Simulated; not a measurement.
# Pt3Al2, a composed functional: a self-consistent calculation at fixed positions

Program: an electronic-structure code (development build), plane waves with its own PAW datasets. The cell is a crystal's, with a point defect. It was generated, and needn't be a real material.

## Input

Lengths are in Å, energies in eV and positions fractional. Keys for the starting density, mixing and convergence are left out.

```yaml
crystal:
  lattice:
    - [5.907965, -0.144732, 0.056648]
    - [-3.079324, 5.001539, -0.014361]
    - [0.038952, 0.011087, 3.981152]
  atoms:
    - { symbol: Pt, position: [0.47189, 0.977698, 0.523001] }
    - { symbol: Pt, position: [0.49557, 0.485076, 0.529071] }
    - { symbol: Pt, position: [0.005748, 0.500543, 0.495011] }
    - { symbol: Al, position: [0.652556, 0.296894, 0.97639] }
    - { symbol: Al, position: [0.312997, 0.639504, 0.972743] }
kpoints:
  mp_grid: { grid: [2, 2, 3], shift: [0, 0, 0] }
magnetization:
  spin_polarized: false
scf:
  occupations: { method: fermi_dirac }
hamiltonian:
  pseudopotentials: { kind: paw }
  xc:
    exchange: pbe
    correlation: pbe
    exx: { coeff: 0.482, omega: 0.298 }
basis:
  ecutwfc: 420
```

## Result

The hybrid ran on the mesh above. Its free energy and density were then corrected to a 4×4×5 mesh, by adding the change that a PBE run showed between the two meshes.

- Free energy: -38660.5669 eV per cell, -7732.1134 eV per atom (its zero depends on the PAW datasets)
- Valence electrons: 60
- k-points at the start of the run: 8
- Spin: not polarised

Electrons near each atom are the smooth valence density's integral over a sphere (radii in Å: Pt 1.40, Al 1.40). The spheres may overlap, only waves up to 11 Å⁻¹ are summed, and the values aren't ionic charges.

| Atom | Electrons |
|---|---|
| Pt 1 | 17.13 |
| Pt 2 | 16.98 |
| Pt 3 | 17.09 |
| Al 4 | 2.19 |
| Al 5 | 2.30 |

Long-wave Fourier components of the smooth valence density, as its integral over the cell times exp(-iG·r), in electrons:

| h k l | d, Å | Re | Im |
|---|---|---|---|
| 1 -1 0 | 5.178 | -16.8 | -0.88 |
| 1 0 0 | 4.954 | -16.0 | -3.73 |
| 0 1 0 | 4.925 | -16.2 | 0.45 |
| 0 0 1 | 3.981 | -37.9 | 4.46 |
| 1 -1 1 | 3.177 | 11.1 | 1.47 |
| 1 -1 -1 | 3.135 | 10.6 | 0.12 |
| 1 0 1 | 3.133 | 10.7 | -1.59 |
| 0 1 1 | 3.105 | 10.7 | -0.80 |
| 0 1 -1 | 3.086 | 10.7 | -0.42 |
| 1 0 -1 | 3.074 | 9.86 | 6.75 |
| 2 -1 0 | 2.951 | -10.1 | 3.46 |
| 1 -2 0 | 2.932 | -9.68 | 2.25 |
| 1 1 0 | 2.810 | -9.13 | -1.26 |
| 2 -2 0 | 2.589 | 27.8 | -1.18 |

This state isn't known to be the ground state.
